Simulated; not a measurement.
# K2Zn2Sb2, PBE: a self-consistent calculation at fixed positions

Program: an electronic-structure code (development build), plane waves with its own PAW datasets. The cell is a known structure type with other elements put in, at an estimated volume, with no exact symmetry. It was generated, and needn't be a real material.

## Input

Lengths are in Å, energies in eV and positions fractional. Keys for the starting density, mixing and convergence are left out.

```yaml
crystal:
  lattice:
    - [4.54445259, -0.02920656, -0.00352424]
    - [-2.29752018, 3.89846466, 0.03816985]
    - [-0.00815062, 0.09722953, 10.56833041]
  atoms:
    - { symbol: K, position: [0.996229, 0.009646, 0.007612] }
    - { symbol: K, position: [0.99528, 0.991258, 0.500207] }
    - { symbol: Zn, position: [0.301463, 0.647957, 0.747411] }
    - { symbol: Zn, position: [0.676299, 0.368095, 0.242838] }
    - { symbol: Sb, position: [0.346239, 0.67652, 0.254319] }
    - { symbol: Sb, position: [0.677462, 0.35138, 0.764558] }
kpoints:
  mp_grid: { grid: [5, 5, 2], shift: [0.5, 0.0, 0.5] }
magnetization:
  spin_polarized: false
scf:
  occupations: { method: fermi_dirac, width: 0.0155 }
  lower_state_search: "off"
hamiltonian:
  pseudopotentials: { kind: paw }
  xc: pbe
basis:
  ecutwfc: 420
```

## Result

- Free energy: -22684.8837 eV per cell, -3780.8139 eV per atom (its zero depends on the PAW datasets)
- Energy extrapolated to zero smearing: -22684.8837 eV per cell
- Valence electrons: 72
- k-points at the start of the run: 25
- Spin: not polarised

Electrons near each atom are the smooth valence density's integral over a sphere (radii in Å: K 1.40, Zn 1.40, Sb 1.40). The spheres may overlap, only waves up to 11 Å⁻¹ are summed, and the values aren't ionic charges.

| Atom | Electrons |
|---|---|
| K 1 | 7.84 |
| K 2 | 7.85 |
| Zn 3 | 11.25 |
| Zn 4 | 11.25 |
| Sb 5 | 13.23 |
| Sb 6 | 13.23 |

Long-wave Fourier components of the smooth valence density, as the integral over the cell of the density times exp(-iG·r), in electrons:

| h k l | d, Å | Re | Im |
|---|---|---|---|
| 0 0 1 | 10.567 | 1.25 | -0.42 |
| 0 0 2 | 5.284 | -31.4 | 0.95 |
| 1 -1 0 | 3.944 | -6.81 | -0.83 |
| 1 0 0 | 3.900 | -5.90 | 0.64 |
| 0 1 0 | 3.883 | -11.1 | 1.57 |
| 1 -1 -1 | 3.708 | -2.48 | 1.03 |
| 1 -1 1 | 3.683 | 1.65 | -2.95 |
| 1 0 1 | 3.669 | -1.14 | 3.84 |
| 0 1 1 | 3.667 | 2.68 | -3.20 |
| 1 0 -1 | 3.649 | 0.31 | -0.70 |
| 0 1 -1 | 3.623 | -3.87 | -1.04 |
| 0 0 3 | 3.522 | -2.72 | -0.53 |
| 1 -1 -2 | 3.177 | 26.7 | 2.36 |
| 0 1 2 | 3.157 | 31.6 | -2.63 |

This state isn't known to be the ground state.
